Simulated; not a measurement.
# Mn2Br2, a composed functional: a self-consistent calculation at fixed positions

Program: an electronic-structure code (development build), plane waves with its own PAW datasets. The cell is a known structure type with other elements put in, at an estimated volume. It was generated, and needn't be a real material.

## Input

Lengths are in Å, energies in eV and positions fractional. Keys for the starting density, mixing and convergence are left out.

```yaml
crystal:
  lattice:
    - [2.027949, 3.512508, 0.0]
    - [-2.027949, 3.512508, 0.0]
    - [0.0, 0.0, 6.653272]
  atoms:
    - { symbol: Mn, position: [0.33333, 0.33334, 0.0], spin: 4.5 }
    - { symbol: Mn, position: [0.66666, 0.66667, 0.5], spin: 4.5 }
    - { symbol: Br, position: [0.33333, 0.33334, 0.385], spin: 0.0 }
    - { symbol: Br, position: [0.66666, 0.66667, 0.885], spin: 0.0 }
kpoints:
  mp_grid: { grid: [5, 5, 3], shift: [0, 0, 0] }
magnetization:
  spin_polarized: true
scf:
  occupations: { method: fermi_dirac, width: 0.0201 }
hamiltonian:
  pseudopotentials: { kind: paw }
  xc: { exchange: pbe, correlation: pbe, exx: { coeff: 0.232 } }
basis:
  ecutwfc: 420
```

## Result

- Free energy: -13365.9507 eV per cell, -3341.4877 eV per atom (its zero depends on the PAW datasets)
- Energy extrapolated to zero smearing: -13365.9507 eV per cell
- Valence electrons: 44
- k-points at the start of the run: 10
- Spin: collinear
- Total spin moment of the cell: about 8.2 μB

Electrons near each atom are the smooth valence density's integral over a sphere (radii in Å: Mn 1.40, Br 1.40). The spheres may overlap, only waves up to 11 Å⁻¹ are summed, and the values aren't ionic charges. The spin moments are the program's own, from other spheres that don't overlap.

| Atom | Electrons | Spin moment, μB |
|---|---|---|
| Mn 1 | 14.14 | 4.01 |
| Mn 2 | 14.14 | 4.01 |
| Br 3 | 6.32 | 0.03 |
| Br 4 | 6.32 | 0.03 |

Long-wave Fourier components of the smooth valence density, as its integral over the cell times exp(-iG·r), in electrons:

| h k l | d, Å | Re | Im |
|---|---|---|---|
| 0 1 0 | 3.513 | -14.7 | 0.00 |
| 1 0 0 | 3.513 | -14.7 | 0.00 |
| 1 1 0 | 3.513 | -14.7 | 0.00 |
| 0 0 2 | 3.327 | 22.8 | 6.57 |
| 0 1 1 | 3.106 | -3.45 | -14.4 |
| 0 1 -1 | 3.106 | 3.45 | -14.4 |
| 1 0 1 | 3.106 | -3.45 | -14.4 |
| 1 0 -1 | 3.106 | 3.45 | -14.4 |
| 1 1 1 | 3.106 | 3.45 | 14.4 |
| 1 1 -1 | 3.106 | -3.45 | 14.4 |
| 0 1 2 | 2.415 | -9.19 | -1.75 |
| 0 1 -2 | 2.415 | -9.19 | 1.75 |
| 1 0 2 | 2.415 | -9.19 | -1.75 |
| 1 0 -2 | 2.415 | -9.19 | 1.75 |

This state isn't known to be the ground state.
